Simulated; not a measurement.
# PtBr6, a composed functional: a self-consistent calculation at fixed positions

Program: an electronic-structure code (development build), plane waves with its own PAW datasets. The system is an isolated atom, molecule or cluster in a periodic box.

## Input

Lengths are in Å, energies in eV and positions fractional. Keys for the starting density, mixing and convergence are left out.

```yaml
crystal:
  lattice:
    - [12.968897, 0.0, 0.0]
    - [0.0, 12.968897, 0.0]
    - [0.0, 0.0, 12.968897]
  atoms:
    - { symbol: Pt, position: [0.5, 0.5, 0.5] }
    - { symbol: Br, position: [0.687300797, 0.5, 0.5] }
    - { symbol: Br, position: [0.5, 0.687300797, 0.5] }
    - { symbol: Br, position: [0.312699203, 0.5, 0.5] }
    - { symbol: Br, position: [0.5, 0.312699203, 0.5] }
    - { symbol: Br, position: [0.5, 0.5, 0.687300797] }
    - { symbol: Br, position: [0.5, 0.5, 0.312699203] }
kpoints:
  mp_grid: { grid: [1, 1, 1], shift: [0.0, 0.0, 0.0] }
magnetization:
  spin_polarized: false
scf:
  occupations: { method: cold, width: 0.0375 }
  lower_state_search: "off"
hamiltonian:
  pseudopotentials: { kind: paw }
  xc: { exchange: r2scan, correlation: pbe }
basis:
  ecutwfc: 500
```

## Result

- Free energy: -29288.9639 eV per cell, -4184.1377 eV per atom (its zero depends on the PAW datasets)
- Energy extrapolated to zero smearing: -29288.9547 eV per cell
- Valence electrons: 60
- k-points at the start of the run: 1
- Spin: not polarised

Electrons near each atom are the smooth valence density's integral over a sphere (radii in Å: Pt 1.40, Br 1.40). The spheres may overlap, only waves up to 11 Å⁻¹ are summed, and the values aren't ionic charges.

| Atom | Electrons |
|---|---|
| Pt 1 | 17.17 |
| Br 2 | 6.02 |
| Br 3 | 6.02 |
| Br 4 | 6.02 |
| Br 5 | 6.02 |
| Br 6 | 6.02 |
| Br 7 | 6.02 |

Long-wave Fourier components of the smooth valence density, as its integral over the cell times exp(-iG·r), in electrons:

| h k l | d, Å | Re | Im |
|---|---|---|---|
| 0 0 1 | 12.969 | -49.2 | 0.00 |
| 0 1 0 | 12.969 | -49.2 | 0.00 |
| 1 0 0 | 12.969 | -49.2 | 0.00 |
| 0 1 1 | 9.170 | 39.3 | 0.00 |
| 0 1 -1 | 9.170 | 39.3 | 0.00 |
| 1 0 1 | 9.170 | 39.3 | 0.00 |
| 1 0 -1 | 9.170 | 39.3 | 0.00 |
| 1 1 0 | 9.170 | 39.3 | 0.00 |
| 1 -1 0 | 9.170 | 39.3 | 0.00 |
| 1 1 1 | 7.488 | -30.3 | 0.00 |
| 1 1 -1 | 7.488 | -30.3 | 0.00 |
| 1 -1 1 | 7.488 | -30.3 | 0.00 |
| 1 -1 -1 | 7.488 | -30.3 | 0.00 |
| 0 0 2 | 6.484 | 30.6 | 0.00 |

This state isn't known to be the ground state.
